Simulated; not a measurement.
# Mg2P2Ba, PBE: a self-consistent calculation at fixed positions

Program: an electronic-structure code (development build), plane waves with its own PAW datasets. The cell is a known structure type with other elements put in, then strained and with its atoms displaced. It was generated, and needn't be a real material.

## Input

Lengths are in Å, energies in eV and positions fractional. Keys for the starting density, mixing and convergence are left out.

```yaml
crystal:
  lattice:
    - [2.224057, 3.966979, 0.085992]
    - [-2.354909, 4.042527, 0.012988]
    - [0.123969, 0.09704, 7.622697]
  atoms:
    - { symbol: Mg, position: [0.313675, 0.34031, 0.630001] }
    - { symbol: Mg, position: [0.664626, 0.67091, 0.379937] }
    - { symbol: P, position: [0.370465, 0.314593, 0.260499] }
    - { symbol: P, position: [0.686401, 0.653957, 0.733054] }
    - { symbol: Ba, position: [0.991503, 0.992852, 0.996039] }
kpoints:
  mp_grid: { grid: [5, 5, 3], shift: [0.5, 0.5, 0.0] }
magnetization:
  spin_polarized: false
scf:
  occupations: { method: fermi_dirac }
  lower_state_search: "off"
hamiltonian:
  pseudopotentials: { kind: paw }
  xc: pbe
basis:
  ecutwfc: 420
```

## Result

- Free energy: -11312.9203 eV per cell, -2262.5841 eV per atom (its zero depends on the PAW datasets)
- Energy extrapolated to zero smearing: -11312.9202 eV per cell
- Valence electrons: 40
- k-points at the start of the run: 38
- Spin: not polarised

Electrons near each atom are the smooth valence density's integral over a sphere (radii in Å: Mg 1.40, P 1.39, Ba 1.40). The spheres may overlap, only waves up to 11 Å⁻¹ are summed, and the values aren't ionic charges.

| Atom | Electrons |
|---|---|
| Mg 1 | 8.84 |
| Mg 2 | 8.81 |
| P 3 | 4.38 |
| P 4 | 4.43 |
| Ba 5 | 7.36 |

Long-wave Fourier components of the smooth valence density, as its integral over the cell times exp(-iG·r), in electrons:

| h k l | d, Å | Re | Im |
|---|---|---|---|
| 0 0 1 | 7.618 | -5.66 | 0.57 |
| 0 1 0 | 4.031 | -5.71 | 0.22 |
| 1 1 0 | 4.002 | -6.14 | 0.46 |
| 1 0 0 | 3.916 | -5.10 | 0.40 |
| 0 0 2 | 3.809 | -0.64 | 0.02 |
| 0 1 -1 | 3.586 | 5.49 | 0.50 |
| 1 1 1 | 3.581 | 6.03 | 0.25 |
| 1 0 1 | 3.542 | 14.9 | 1.50 |
| 0 1 1 | 3.539 | 14.9 | -1.16 |
| 1 1 -1 | 3.506 | 14.9 | 1.69 |
| 1 0 -1 | 3.426 | 3.73 | -1.20 |
| 1 1 2 | 2.796 | 15.4 | 0.08 |
| 0 1 -2 | 2.791 | 15.8 | 0.33 |
| 1 0 2 | 2.788 | -7.25 | -0.06 |

This state isn't known to be the ground state.
